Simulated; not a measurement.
# Ag2F6Rb2, a composed functional: a self-consistent calculation at fixed positions

Program: an electronic-structure code (development build), plane waves with its own PAW datasets. The cell matches entry 1509323 of the Crystallography Open Database, at 1.042 times its volume per atom.

## Input

Lengths are in Å, energies in eV and positions fractional. Keys for the starting density, mixing and convergence are left out.

```yaml
crystal:
  lattice:
    - [-3.210894, 3.210894, 4.277813]
    - [3.210894, -3.210894, 4.277813]
    - [3.210894, 3.210894, -4.277813]
  atoms:
    - { symbol: Ag, position: [0.5, 0.0, 0.5] }
    - { symbol: Ag, position: [0.0, 0.5, 0.5] }
    - { symbol: F, position: [0.75, 0.25, 0.5] }
    - { symbol: F, position: [0.25, 0.75, 0.5] }
    - { symbol: Rb, position: [0.25, 0.25, 0.0] }
    - { symbol: Rb, position: [0.75, 0.75, 0.0] }
    - { symbol: F, position: [0.73, 0.23, 0.96] }
    - { symbol: F, position: [0.23, 0.27, 0.5] }
    - { symbol: F, position: [0.27, 0.77, 0.04] }
    - { symbol: F, position: [0.77, 0.73, 0.5] }
kpoints:
  mp_grid: { grid: [4, 4, 4], shift: [0.0, 0.0, 0.0] }
magnetization:
  spin_polarized: false
scf:
  occupations: { method: fermi_dirac }
  lower_state_search: "off"
hamiltonian:
  pseudopotentials: { kind: paw }
  xc: { exchange: b88, correlation: pbe }
basis:
  ecutwfc: 420
```

## Result

- Free energy: -26638.5384 eV per cell, -2663.8538 eV per atom (its zero depends on the PAW datasets)
- Energy extrapolated to zero smearing: -26638.5030 eV per cell
- Valence electrons: 98
- k-points at the start of the run: 13
- Spin: not polarised

Electrons near each atom are the smooth valence density's integral over a sphere (radii in Å: Ag 1.40, F 0.96, Rb 1.40). The spheres may overlap, only waves up to 11 Å⁻¹ are summed, and the values aren't ionic charges.

| Atom | Electrons |
|---|---|
| Ag 1 | 18.00 |
| Ag 2 | 18.00 |
| F 3 | 6.67 |
| F 4 | 6.67 |
| Rb 5 | 7.45 |
| Rb 6 | 7.45 |
| F 7 | 6.66 |
| F 8 | 6.66 |
| F 9 | 6.66 |
| F 10 | 6.66 |

Long-wave Fourier components of the smooth valence density, as its integral over the cell times exp(-iG·r), in electrons:

| h k l | d, Å | Re | Im |
|---|---|---|---|
| 0 0 1 | 4.541 | -31.8 | 0.00 |
| 1 -1 0 | 4.541 | -31.8 | 0.00 |
| 1 1 -1 | 4.278 | 31.2 | 0.00 |
| 1 -1 1 | 3.211 | 24.5 | 0.00 |
| 1 -1 -1 | 3.211 | 24.5 | 0.00 |
| 0 2 -1 | 3.114 | -23.6 | 0.00 |
| 1 1 0 | 3.114 | -23.6 | 0.00 |
| 1 1 -2 | 3.114 | -23.6 | 0.00 |
| 2 0 -1 | 3.114 | -23.6 | 0.00 |
| 0 1 1 | 2.723 | 5.06 | 0.00 |
| 0 1 -2 | 2.723 | -5.06 | 0.00 |
| 1 0 1 | 2.723 | -5.06 | 0.00 |
| 1 0 -2 | 2.723 | 5.06 | 0.00 |
| 1 -2 0 | 2.723 | -5.06 | 0.00 |

This state isn't known to be the ground state.
